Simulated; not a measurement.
# Ge4Nd4In2, a composed functional: a self-consistent calculation at fixed positions

Program: an electronic-structure code (development build), plane waves with its own PAW datasets. The cell is disordered. It was generated, and needn't be a real material.

## Input

Lengths are in Å, energies in eV and positions fractional. Keys for the starting density, mixing and convergence are left out.

```yaml
crystal:
  lattice:
    - [7.260189, -0.492488, 0.484328]
    - [0.533062, 5.702148, -0.148856]
    - [0.447263, 0.234103, 6.26751]
  atoms:
    - { symbol: Ge, position: [0.963121, 0.68742, 0.19026] }
    - { symbol: Ge, position: [0.633157, 0.760484, 0.262528] }
    - { symbol: Ge, position: [0.055196, 0.642431, 0.557862] }
    - { symbol: Ge, position: [0.351157, 0.656392, 0.714188] }
    - { symbol: Nd, position: [0.655158, 0.089242, 0.895022] }
    - { symbol: Nd, position: [0.330196, 0.469608, 0.160033] }
    - { symbol: Nd, position: [0.959505, 0.141677, 0.413526] }
    - { symbol: Nd, position: [0.128966, 0.055187, 0.88945] }
    - { symbol: In, position: [0.587302, 0.386222, 0.500537] }
    - { symbol: In, position: [0.366948, 0.016787, 0.445836] }
kpoints:
  mp_grid: { grid: [3, 3, 3], shift: [0.5, 0.5, 0.5] }
magnetization:
  spin_polarized: false
scf:
  occupations: { method: fermi_dirac }
  lower_state_search: "off"
hamiltonian:
  pseudopotentials: { kind: paw }
  xc: { exchange: { pbe: 0.48, slater: 0.52 }, correlation: vwn5 }
basis:
  ecutwfc: 420
```

## Result

- Free energy: -57252.4777 eV per cell, -5725.2478 eV per atom (its zero depends on the PAW datasets)
- Energy extrapolated to zero smearing: -57251.3150 eV per cell
- Valence electrons: 138
- k-points at the start of the run: 14
- Spin: not polarised

Electrons near each atom are the smooth valence density's integral over a sphere (radii in Å: Ge 1.40, Nd 1.40, In 1.40). The spheres may overlap, only waves up to 11 Å⁻¹ are summed, and the values aren't ionic charges.

| Atom | Electrons |
|---|---|
| Ge 1 | 13.07 |
| Ge 2 | 13.15 |
| Ge 3 | 12.97 |
| Ge 4 | 13.11 |
| Nd 5 | 11.57 |
| Nd 6 | 11.70 |
| Nd 7 | 11.68 |
| Nd 8 | 11.66 |
| In 9 | 11.81 |
| In 10 | 11.77 |

Long-wave Fourier components of the smooth valence density, as its integral over the cell times exp(-iG·r), in electrons:

| h k l | d, Å | Re | Im |
|---|---|---|---|
| 1 0 0 | 7.225 | -1.88 | -11.1 |
| 0 0 1 | 6.230 | -18.8 | -12.5 |
| 0 1 0 | 5.727 | -0.23 | 15.4 |
| 1 0 1 | 5.066 | 14.1 | -1.39 |
| 1 1 0 | 4.536 | 8.64 | 12.0 |
| 1 -1 0 | 4.442 | -0.55 | -0.25 |
| 1 0 -1 | 4.433 | -11.6 | 5.46 |
| 0 1 1 | 4.247 | 15.9 | 5.31 |
| 0 1 -1 | 4.186 | -0.56 | -7.25 |
| 1 1 1 | 3.846 | -5.23 | 30.5 |
| 1 -1 1 | 3.744 | 7.31 | -6.72 |
| 2 0 0 | 3.612 | 16.1 | -6.31 |
| 1 1 -1 | 3.510 | -5.36 | -14.9 |
| 1 -1 -1 | 3.501 | 12.7 | 26.8 |

This state isn't known to be the ground state.
